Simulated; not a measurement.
# TePd2Cl6, a composed functional: a self-consistent calculation at fixed positions

Program: an electronic-structure code (development build), plane waves with its own PAW datasets. The cell is a known structure type with other elements put in, at an estimated volume. It was generated, and needn't be a real material.

## Input

Lengths are in Å, energies in eV and positions fractional. Keys for the starting density, mixing and convergence are left out.

```yaml
crystal:
  lattice:
    - [0.0, 4.857229, 4.857229]
    - [4.857229, 0.0, 4.857229]
    - [4.857229, 4.857229, 0.0]
  atoms:
    - { symbol: Te, position: [0.0, 0.0, 0.0] }
    - { symbol: Pd, position: [0.25, 0.25, 0.25] }
    - { symbol: Pd, position: [0.75, 0.75, 0.75] }
    - { symbol: Cl, position: [0.755, 0.245, 0.245] }
    - { symbol: Cl, position: [0.245, 0.755, 0.245] }
    - { symbol: Cl, position: [0.245, 0.755, 0.755] }
    - { symbol: Cl, position: [0.755, 0.245, 0.755] }
    - { symbol: Cl, position: [0.245, 0.245, 0.755] }
    - { symbol: Cl, position: [0.755, 0.755, 0.245] }
kpoints:
  mp_grid: { grid: [3, 3, 3], shift: [0.0, 0.0, 0.0] }
magnetization:
  spin_polarized: false
scf:
  occupations: { method: methfessel_paxton, width: 0.0359 }
  lower_state_search: "off"
hamiltonian:
  pseudopotentials: { kind: paw }
  xc: { exchange: { rpw86: 0.24, b88: 0.76 }, correlation: pbe }
basis:
  ecutwfc: 420
```

## Result

- Free energy: -27517.2952 eV per cell, -3057.4772 eV per atom (its zero depends on the PAW datasets)
- Energy extrapolated to zero smearing: -27517.2938 eV per cell
- Valence electrons: 94
- k-points at the start of the run: 4
- Spin: not polarised

Electrons near each atom are the smooth valence density's integral over a sphere (radii in Å: Te 1.40, Pd 1.40, Cl 1.28). The spheres may overlap, only waves up to 11 Å⁻¹ are summed, and the values aren't ionic charges.

| Atom | Electrons |
|---|---|
| Te 1 | 14.25 |
| Pd 2 | 16.75 |
| Pd 3 | 16.75 |
| Cl 4 | 6.22 |
| Cl 5 | 6.22 |
| Cl 6 | 6.22 |
| Cl 7 | 6.22 |
| Cl 8 | 6.22 |
| Cl 9 | 6.22 |

Long-wave Fourier components of the smooth valence density, as its integral over the cell times exp(-iG·r), in electrons:

| h k l | d, Å | Re | Im |
|---|---|---|---|
| 0 1 0 | 5.609 | 14.2 | 0.00 |
| 1 0 0 | 5.609 | 14.2 | 0.00 |
| 1 1 1 | 5.609 | 14.2 | 0.00 |
| 0 0 1 | 5.609 | 14.2 | 0.00 |
| 0 1 1 | 4.857 | -6.93 | 0.00 |
| 1 0 1 | 4.857 | -6.93 | 0.00 |
| 1 1 0 | 4.857 | -6.93 | 0.00 |
| 1 2 1 | 3.435 | 27.5 | 0.00 |
| 1 -1 0 | 3.435 | 27.5 | 0.00 |
| 2 1 1 | 3.435 | 27.5 | 0.00 |
| 0 1 -1 | 3.435 | 27.5 | 0.00 |
| 1 0 -1 | 3.435 | 27.5 | 0.00 |
| 1 1 2 | 3.435 | 27.5 | 0.00 |
| 0 2 1 | 2.929 | 8.81 | 0.00 |

This state isn't known to be the ground state.
